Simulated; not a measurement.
# C3Mo2Tb2, LDA +U: a self-consistent calculation at fixed positions

Program: an electronic-structure code (development build), plane waves with its own PAW datasets. The cell is a known structure type with other elements put in, at an estimated volume. It was generated, and needn't be a real material.

## Input

Lengths are in Å, energies in eV and positions fractional. Keys for the starting density, mixing and convergence are left out.

```yaml
crystal:
  lattice:
    - [0.0, 3.32991819, 0.0]
    - [5.8248242, -1.6649591, 0.0]
    - [2.09037727, 0.0, -5.27887752]
  atoms:
    - { symbol: C, position: [0.7501, 0.5002, 0.7278] }
    - { symbol: C, position: [0.2499, 0.4998, 0.2722] }
    - { symbol: C, position: [0.0, 0.0, 0.0] }
    - { symbol: Mo, position: [0.1511, 0.3022, 0.6689] }
    - { symbol: Mo, position: [0.8489, 0.6978, 0.3311] }
    - { symbol: Tb, position: [0.3902, 0.7804, 0.8301] }
    - { symbol: Tb, position: [0.6098, 0.2196, 0.1699] }
kpoints:
  mp_grid: { grid: [6, 4, 4], shift: [0.0, 0.5, 0.0] }
magnetization:
  spin_polarized: false
scf:
  occupations: { method: fermi_dirac }
hamiltonian:
  pseudopotentials: { kind: paw }
  xc: lda
  hubbard:
    projectors: all-electron-ortho-atomic
    sites:
      - { species: Mo, l: d, u_eff: 3.87 }
      - { species: Tb, l: f, u_eff: 3.16 }
basis:
  ecutwfc: 420
```

## Result

- Free energy: -29860.8011 eV per cell, -4265.8287 eV per atom (its zero depends on the PAW datasets)
- Energy extrapolated to zero smearing: -29860.7140 eV per cell
- Valence electrons: 78
- k-points at the start of the run: 48
- Spin: not polarised

Electrons near each atom are the smooth valence density's integral over a sphere (radii in Å: C 1.06, Mo 1.40, Tb 1.40). The spheres may overlap, only waves up to 11 Å⁻¹ are summed, and the values aren't ionic charges.

| Atom | Electrons |
|---|---|
| C 1 | 3.89 |
| C 2 | 3.89 |
| C 3 | 3.90 |
| Mo 4 | 13.03 |
| Mo 5 | 13.03 |
| Tb 6 | 17.02 |
| Tb 7 | 17.02 |

Eigenvalues of the Hubbard occupation matrices (for one spin):

- Mo 4 4d: 0.40 0.46 0.51 0.52 0.60
- Mo 5 4d: 0.40 0.46 0.51 0.52 0.60
- Tb 6 4f: 0.05 0.05 0.08 0.99 0.99 0.99 0.99
- Tb 7 4f: 0.05 0.05 0.08 0.99 0.99 0.99 0.99

Long-wave Fourier components of the smooth valence density, as its integral over the cell times exp(-iG·r), in electrons:

| h k l | d, Å | Re | Im |
|---|---|---|---|
| 0 1 0 | 5.416 | -4.77 | 0.00 |
| 0 0 1 | 5.279 | 6.73 | 0.00 |
| 0 1 1 | 4.755 | 2.12 | 0.00 |
| 0 1 -1 | 3.232 | 15.5 | 0.00 |
| 1 -1 0 | 3.183 | -6.60 | 0.00 |
| 1 0 0 | 3.183 | -6.58 | 0.00 |
| 0 2 1 | 2.878 | -17.8 | 0.00 |
| 1 -1 -1 | 2.866 | 8.12 | 0.00 |
| 1 0 1 | 2.866 | 8.14 | 0.00 |
| 0 1 2 | 2.816 | -23.1 | 0.00 |
| 0 2 0 | 2.708 | -24.2 | 0.00 |
| 0 0 2 | 2.639 | -19.9 | 0.00 |
| 1 0 -1 | 2.604 | -26.1 | 0.00 |
| 1 -1 1 | 2.604 | -26.1 | 0.00 |

This state isn't known to be the ground state.
